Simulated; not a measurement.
# P2Zn2K2, PBE: a self-consistent calculation at fixed positions

Program: an electronic-structure code (development build), plane waves with its own PAW datasets. The cell is strained, with displaced atoms. It was generated, and needn't be a real material.

## Input

Lengths are in Å, energies in eV and positions fractional. Keys for the starting density, mixing and convergence are left out.

```yaml
crystal:
  lattice:
    - [1.997398, 3.489963, -0.029842]
    - [-2.003881, 3.493706, -0.040816]
    - [0.027207, -0.101137, 9.862641]
  atoms:
    - { symbol: P, position: [0.314611, 0.340848, 0.244822] }
    - { symbol: P, position: [0.672091, 0.676106, 0.758296] }
    - { symbol: Zn, position: [0.344146, 0.325221, 0.741266] }
    - { symbol: Zn, position: [0.738595, 0.618039, 0.254097] }
    - { symbol: K, position: [0.015208, 0.997232, 0.997641] }
    - { symbol: K, position: [0.015046, 0.074312, 0.506807] }
kpoints:
  mp_grid: { grid: [5, 5, 2], shift: [0.5, 0.5, 0.0] }
magnetization:
  spin_polarized: false
scf:
  occupations: { method: cold, width: 0.0634 }
  lower_state_search: "off"
hamiltonian:
  pseudopotentials: { kind: paw }
  xc: pbe
basis:
  ecutwfc: 420
```

## Result

- Free energy: -11226.9732 eV per cell, -1871.1622 eV per atom (its zero depends on the PAW datasets)
- Energy extrapolated to zero smearing: -11226.9732 eV per cell
- Valence electrons: 52
- k-points at the start of the run: 26
- Spin: not polarised

Electrons near each atom are the smooth valence density's integral over a sphere (radii in Å: P 1.39, Zn 1.40, K 1.40). The spheres may overlap, only waves up to 11 Å⁻¹ are summed, and the values aren't ionic charges.

| Atom | Electrons |
|---|---|
| P 1 | 4.80 |
| P 2 | 4.63 |
| Zn 3 | 11.51 |
| Zn 4 | 11.63 |
| K 5 | 7.86 |
| K 6 | 7.88 |

Long-wave Fourier components of the smooth valence density, as the integral over the cell of the density times exp(-iG·r), in electrons:

| h k l | d, Å | Re | Im |
|---|---|---|---|
| 0 0 1 | 9.861 | -0.52 | 0.45 |
| 0 0 2 | 4.931 | -13.9 | -0.85 |
| 1 1 0 | 3.491 | -2.30 | -2.65 |
| 0 1 0 | 3.474 | -2.41 | -4.27 |
| 1 0 0 | 3.469 | 3.58 | 0.30 |
| 1 1 -1 | 3.312 | 11.9 | 0.77 |
| 0 1 -1 | 3.292 | -9.12 | -0.12 |
| 0 0 3 | 3.287 | 1.67 | 1.04 |
| 1 0 -1 | 3.278 | -11.9 | 4.36 |
| 1 1 1 | 3.270 | -9.72 | 3.63 |
| 1 0 1 | 3.267 | 12.3 | -3.94 |
| 0 1 1 | 3.262 | 10.9 | 5.84 |
| 1 1 -2 | 2.877 | 18.8 | -3.62 |
| 0 1 -2 | 2.860 | 22.0 | -0.29 |

This state isn't known to be the ground state.
